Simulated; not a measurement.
# InPt2, r2SCAN: a self-consistent calculation at fixed positions

Program: an electronic-structure code (development build), plane waves with its own PAW datasets. The cell is a known structure type with other elements put in, then strained and with its atoms displaced. It was generated, and needn't be a real material.

## Input

Lengths are in Å, energies in eV and positions fractional. Keys for the starting density, mixing and convergence are left out.

```yaml
crystal:
  lattice:
    - [0.032179, 3.297154, 3.266692]
    - [3.3167, -0.054381, 3.353253]
    - [3.27138, 3.338395, -0.009062]
  atoms:
    - { symbol: In, position: [0.93199, 0.082714, 0.009677] }
    - { symbol: Pt, position: [0.240595, 0.238222, 0.281824] }
    - { symbol: Pt, position: [0.66008, 0.797574, 0.836043] }
kpoints:
  mp_grid: { grid: [5, 5, 5], shift: [0.5, 0.0, 0.0] }
magnetization:
  spin_polarized: false
scf:
  occupations: { method: fermi_dirac, width: 0.0263 }
  lower_state_search: "off"
hamiltonian:
  pseudopotentials: { kind: paw }
  xc: r2scan
basis:
  ecutwfc: 500
```

## Result

- Free energy: -30684.7673 eV per cell, -10228.2558 eV per atom (its zero depends on the PAW datasets)
- Energy extrapolated to zero smearing: -30684.7663 eV per cell
- Valence electrons: 49
- k-points at the start of the run: 63
- Spin: not polarised

Electrons near each atom are the smooth valence density's integral over a sphere (radii in Å: In 1.40, Pt 1.40). The spheres may overlap, only waves up to 11 Å⁻¹ are summed, and the values aren't ionic charges.

| Atom | Electrons |
|---|---|
| In 1 | 11.49 |
| Pt 2 | 16.78 |
| Pt 3 | 16.75 |

Long-wave Fourier components of the smooth valence density, as its integral over the cell times exp(-iG·r), in electrons:

| h k l | d, Å | Re | Im |
|---|---|---|---|
| 0 1 0 | 3.896 | 12.8 | -5.06 |
| 0 0 1 | 3.825 | 13.1 | -2.15 |
| 1 1 1 | 3.813 | 6.15 | -0.90 |
| 1 0 0 | 3.763 | 1.84 | 1.67 |
| 1 0 1 | 3.344 | -16.0 | 4.38 |
| 1 1 0 | 3.313 | -15.0 | -5.45 |
| 0 1 1 | 3.277 | -12.7 | 5.74 |
| 0 1 -1 | 2.388 | 21.7 | 1.63 |
| 1 2 1 | 2.358 | 19.9 | -8.12 |
| 1 -1 0 | 2.345 | 17.0 | 10.9 |
| 1 1 2 | 2.337 | 19.2 | -9.35 |
| 2 1 1 | 2.320 | 21.4 | 3.81 |
| 1 0 -1 | 2.303 | 16.4 | 11.9 |
| 1 -1 1 | 2.033 | -0.50 | 3.61 |

This state isn't known to be the ground state.
